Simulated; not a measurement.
# Pd2SnGd, PBE: a self-consistent calculation at fixed positions

Program: an electronic-structure code (development build), plane waves with its own PAW datasets. The cell is a known structure type with other elements put in, at an estimated volume. It was generated, and needn't be a real material.

## Input

Lengths are in Å, energies in eV and positions fractional. Keys for the starting density, mixing and convergence are left out.

```yaml
crystal:
  lattice:
    - [0.0, 3.410321, 3.410321]
    - [3.410321, 0.0, 3.410321]
    - [3.410321, 3.410321, 0.0]
  atoms:
    - { symbol: Pd, position: [0.25, 0.25, 0.25] }
    - { symbol: Pd, position: [0.75, 0.75, 0.75] }
    - { symbol: Sn, position: [0.0, 0.0, 0.0] }
    - { symbol: Gd, position: [0.5, 0.5, 0.5] }
kpoints:
  mp_grid: { grid: [5, 5, 5], shift: [0.0, 0.0, 0.0] }
magnetization:
  spin_polarized: false
scf:
  occupations: { method: fermi_dirac }
  lower_state_search: "off"
hamiltonian:
  pseudopotentials: { kind: paw }
  xc: pbe
basis:
  ecutwfc: 420
```

## Result

- Free energy: -29298.2120 eV per cell, -7324.5530 eV per atom (its zero depends on the PAW datasets)
- Energy extrapolated to zero smearing: -29297.7791 eV per cell
- Valence electrons: 68
- k-points at the start of the run: 10
- Spin: not polarised

Electrons near each atom are the smooth valence density's integral over a sphere (radii in Å: Pd 1.40, Sn 1.40, Gd 1.40). The spheres may overlap, only waves up to 11 Å⁻¹ are summed, and the values aren't ionic charges.

| Atom | Electrons |
|---|---|
| Pd 1 | 17.29 |
| Pd 2 | 17.29 |
| Sn 3 | 12.28 |
| Gd 4 | 15.95 |

Long-wave Fourier components of the smooth valence density, as the integral over the cell of the density times exp(-iG·r), in electrons:

| h k l | d, Å | Re | Im |
|---|---|---|---|
| 0 0 1 | 3.938 | -2.85 | 0.00 |
| 0 1 0 | 3.938 | -2.85 | 0.00 |
| 1 0 0 | 3.938 | -2.85 | 0.00 |
| 1 1 1 | 3.938 | -2.85 | 0.00 |
| 0 1 1 | 3.410 | -4.94 | 0.00 |
| 1 0 1 | 3.410 | -4.94 | 0.00 |
| 1 1 0 | 3.410 | -4.94 | 0.00 |
| 0 1 -1 | 2.412 | 33.9 | 0.00 |
| 1 0 -1 | 2.412 | 33.9 | 0.00 |
| 1 1 2 | 2.412 | 33.9 | 0.00 |
| 1 2 1 | 2.412 | 33.9 | 0.00 |
| 1 -1 0 | 2.412 | 33.9 | 0.00 |
| 2 1 1 | 2.412 | 33.9 | 0.00 |
| 0 1 2 | 2.057 | -1.48 | 0.00 |

This state isn't known to be the ground state. Spin polarisation was switched off, and a magnetic state may lie much lower.
